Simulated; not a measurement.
# Yb2P2N6H6, PBE: a self-consistent calculation at fixed positions

Program: an electronic-structure code (development build), plane waves with its own PAW datasets. The cell is a known structure type with other elements put in, then strained and with its atoms displaced. It was generated, and needn't be a real material.

## Input

Lengths are in Å, energies in eV and positions fractional. Keys for the starting density, mixing and convergence are left out.

```yaml
crystal:
  lattice:
    - [2.852829, 4.850592, 0.003296]
    - [-2.724223, 4.776336, 0.039822]
    - [-0.046323, 0.031572, 7.030816]
  atoms:
    - { symbol: Yb, position: [0.997269, 0.0012, 0.997276] }
    - { symbol: Yb, position: [0.017047, 0.992924, 0.50213] }
    - { symbol: P, position: [0.329958, 0.323401, 0.252421] }
    - { symbol: P, position: [0.672408, 0.654857, 0.745624] }
    - { symbol: "N", position: [0.309458, 0.093667, 0.254698] }
    - { symbol: "N", position: [0.9266, 0.387248, 0.756679] }
    - { symbol: "N", position: [0.597863, 0.313296, 0.256039] }
    - { symbol: "N", position: [0.677317, 0.916576, 0.753904] }
    - { symbol: "N", position: [0.093295, 0.604671, 0.239511] }
    - { symbol: "N", position: [0.391514, 0.695737, 0.754362] }
    - { symbol: H, position: [0.520238, 0.919893, 0.250355] }
    - { symbol: H, position: [0.094039, 0.433288, 0.743369] }
    - { symbol: H, position: [0.547756, 0.558769, 0.249506] }
    - { symbol: H, position: [0.459304, 0.080601, 0.752979] }
    - { symbol: H, position: [0.899821, 0.569072, 0.261364] }
    - { symbol: H, position: [0.433478, 0.474569, 0.754959] }
kpoints:
  mp_grid: { grid: [4, 4, 3], shift: [0.5, 0.5, 0.5] }
magnetization:
  spin_polarized: false
scf:
  occupations: { method: fermi_dirac }
  lower_state_search: "off"
hamiltonian:
  pseudopotentials: { kind: paw }
  xc: pbe
basis:
  ecutwfc: 420
```

## Result

- Free energy: -31498.7846 eV per cell, -1968.6740 eV per atom (its zero depends on the PAW datasets)
- Energy extrapolated to zero smearing: -31498.7296 eV per cell
- Valence electrons: 94
- k-points at the start of the run: 24
- Spin: not polarised

Electrons near each atom are the smooth valence density's integral over a sphere (radii in Å: Yb 1.40, P 1.39, N 1.02, H 0.66). The spheres may overlap, only waves up to 11 Å⁻¹ are summed, and the values aren't ionic charges.

| Atom | Electrons |
|---|---|
| Yb 1 | 22.01 |
| Yb 2 | 21.99 |
| P 3 | 9.37 |
| P 4 | 8.75 |
| N 5 | 5.64 |
| N 6 | 5.43 |
| N 7 | 5.27 |
| N 8 | 5.41 |
| N 9 | 5.34 |
| N 10 | 5.37 |
| H 11 | 0.82 |
| H 12 | 0.82 |
| H 13 | 0.66 |
| H 14 | 0.81 |
| H 15 | 0.69 |
| H 16 | 0.80 |

Long-wave Fourier components of the smooth valence density, as its integral over the cell times exp(-iG·r), in electrons:

| h k l | d, Å | Re | Im |
|---|---|---|---|
| 0 0 1 | 7.030 | 0.19 | 0.59 |
| 1 0 0 | 4.881 | 32.6 | -2.75 |
| 1 1 0 | 4.812 | 32.4 | -1.36 |
| 0 1 0 | 4.769 | 33.0 | 0.41 |
| 1 0 -1 | 4.023 | 10.3 | 1.43 |
| 1 0 1 | 3.996 | -9.24 | 3.03 |
| 1 1 1 | 3.988 | 10.4 | 2.08 |
| 0 1 1 | 3.976 | -9.94 | 0.17 |
| 1 1 -1 | 3.954 | -10.3 | 0.97 |
| 0 1 -1 | 3.918 | 9.48 | -1.41 |
| 0 0 2 | 3.515 | 4.60 | 0.94 |
| 1 0 -2 | 2.862 | 37.1 | -0.12 |
| 0 1 2 | 2.851 | 36.9 | 1.30 |
| 1 1 2 | 2.851 | 37.4 | -0.49 |

This state isn't known to be the ground state.
